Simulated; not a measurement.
# Ge2Rh2, r2SCANh: a self-consistent calculation at fixed positions

Program: an electronic-structure code (development build), plane waves with its own PAW datasets. The cell is a crystal's, with a point defect. It was generated, and needn't be a real material.

## Input

Lengths are in Å, energies in eV and positions fractional. Keys for the starting density, mixing and convergence are left out.

```yaml
crystal:
  lattice:
    - [0.002405, 4.134443, 0.010379]
    - [4.078408, 0.002405, 0.008158]
    - [2.030137, 2.055359, -5.185176]
  atoms:
    - { symbol: Ge, position: [0.358887, 0.35148, 0.283784] }
    - { symbol: Ge, position: [0.648262, 0.690373, 0.727368] }
    - { symbol: Rh, position: [0.789193, 0.283173, 0.44684] }
    - { symbol: Rh, position: [0.275741, 0.751067, 0.452977] }
kpoints:
  mp_grid: { grid: [3, 3, 2], shift: [0, 0, 0] }
magnetization:
  spin_polarized: false
scf:
  occupations: { method: fermi_dirac }
hamiltonian:
  pseudopotentials: { kind: paw }
  xc: r2scanh
basis:
  ecutwfc: 500
```

## Result

The hybrid ran on the mesh above. Its free energy and density were then corrected to a 5×5×4 mesh, by adding the change that an r2SCAN run showed between the two meshes.

- Free energy: -21434.1498 eV per cell, -5358.5375 eV per atom (its zero depends on the PAW datasets)
- Valence electrons: 62
- k-points at the start of the run: 10
- Spin: not polarised

Electrons near each atom are the smooth valence density's integral over a sphere (radii in Å: Ge 1.40, Rh 1.40). The spheres may overlap, only waves up to 11 Å⁻¹ are summed, and the values aren't ionic charges.

| Atom | Electrons |
|---|---|
| Ge 1 | 13.95 |
| Ge 2 | 12.96 |
| Rh 3 | 16.63 |
| Rh 4 | 16.62 |

Long-wave Fourier components of the smooth valence density, as its integral over the cell times exp(-iG·r), in electrons:

| h k l | d, Å | Re | Im |
|---|---|---|---|
| 0 0 1 | 5.194 | -31.7 | -8.83 |
| 1 0 0 | 3.848 | -12.3 | 0.07 |
| 1 0 1 | 3.835 | -15.0 | 0.77 |
| 0 1 0 | 3.801 | -12.9 | 1.61 |
| 0 1 1 | 3.791 | -14.5 | 3.18 |
| 1 1 1 | 2.905 | -2.59 | -3.58 |
| 1 -1 0 | 2.902 | -2.14 | 4.11 |
| 1 0 -1 | 2.661 | 14.9 | 0.74 |
| 1 0 2 | 2.648 | 15.3 | -1.33 |
| 0 1 -1 | 2.645 | 18.9 | -2.58 |
| 0 1 2 | 2.635 | 12.3 | -3.27 |
| 0 0 2 | 2.597 | -1.35 | 12.2 |
| 1 1 0 | 2.542 | 10.5 | -4.47 |
| 1 -1 -1 | 2.534 | 16.3 | -7.34 |

This state isn't known to be the ground state.
